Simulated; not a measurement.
# MgCl2O2H4Br, PBE: a self-consistent calculation at fixed positions

Program: an electronic-structure code (development build), plane waves with its own PAW datasets. The cell is a crystal's, with a point defect. It was generated, and needn't be a real material.

## Input

Lengths are in Å, energies in eV and positions fractional. Keys for the starting density, mixing and convergence are left out.

```yaml
crystal:
  lattice:
    - [3.979648, 4.508428, 0.028531]
    - [4.043276, -4.563416, -0.129083]
    - [0.666082, -0.070672, -3.832127]
  atoms:
    - { symbol: Mg, position: [0.012245, 0.000902, 0.005401] }
    - { symbol: Cl, position: [0.242733, 0.238424, 0.440086] }
    - { symbol: Cl, position: [0.755155, 0.757367, 0.570271] }
    - { symbol: O, position: [0.238704, 0.767261, 0.003494] }
    - { symbol: O, position: [0.765315, 0.236581, 0.01034] }
    - { symbol: H, position: [0.388136, 0.77148, 0.854185] }
    - { symbol: H, position: [0.230931, 0.606634, 0.154491] }
    - { symbol: H, position: [0.609352, 0.227239, 0.152853] }
    - { symbol: H, position: [0.769239, 0.390925, 0.851918] }
    - { symbol: Br, position: [0.940212, 0.520481, 0.224395] }
kpoints:
  mp_grid: { grid: [3, 3, 5], shift: [0.5, 0.0, 0.5] }
magnetization:
  spin_polarized: false
scf:
  occupations: { method: fermi_dirac }
  lower_state_search: "off"
hamiltonian:
  pseudopotentials: { kind: paw }
  xc: pbe
total_charge: -1
basis:
  ecutwfc: 420
```

## Result

- Free energy: -8060.0829 eV per cell, -806.0083 eV per atom (its zero depends on the PAW datasets)
- Energy extrapolated to zero smearing: -8060.0812 eV per cell
- Valence electrons: 48
- k-points at the start of the run: 23
- Spin: not polarised

Electrons near each atom are the smooth valence density's integral over a sphere (radii in Å: Mg 1.40, Cl 1.28, O 0.95, H 0.66, Br 1.40). The spheres may overlap, only waves up to 11 Å⁻¹ are summed, and the values aren't ionic charges.

| Atom | Electrons |
|---|---|
| Mg 1 | 8.91 |
| Cl 2 | 6.29 |
| Cl 3 | 6.35 |
| O 4 | 5.98 |
| O 5 | 5.95 |
| H 6 | 0.94 |
| H 7 | 0.91 |
| H 8 | 0.89 |
| H 9 | 0.89 |
| Br 10 | 6.65 |

Long-wave Fourier components of the smooth valence density, as its integral over the cell times exp(-iG·r), in electrons:

| h k l | d, Å | Re | Im |
|---|---|---|---|
| 0 1 0 | 5.973 | 3.88 | 0.76 |
| 1 0 0 | 5.929 | 14.4 | 1.46 |
| 1 -1 0 | 4.534 | 1.63 | -2.95 |
| 1 1 0 | 3.943 | 5.47 | -2.10 |
| 0 0 1 | 3.822 | 11.4 | -4.49 |
| 0 1 1 | 3.485 | 3.45 | 3.61 |
| 1 0 1 | 3.395 | 5.82 | -3.90 |
| 1 0 -1 | 3.056 | 9.56 | 2.81 |
| 1 1 1 | 3.037 | 23.0 | 1.23 |
| 0 1 -1 | 3.006 | 9.57 | -2.46 |
| 0 2 0 | 2.986 | -6.73 | -0.74 |
| 1 -1 -1 | 2.973 | -8.05 | -3.51 |
| 2 0 0 | 2.964 | -7.57 | 0.96 |
| 1 -1 1 | 2.874 | -10.4 | 2.04 |

This state isn't known to be the ground state.
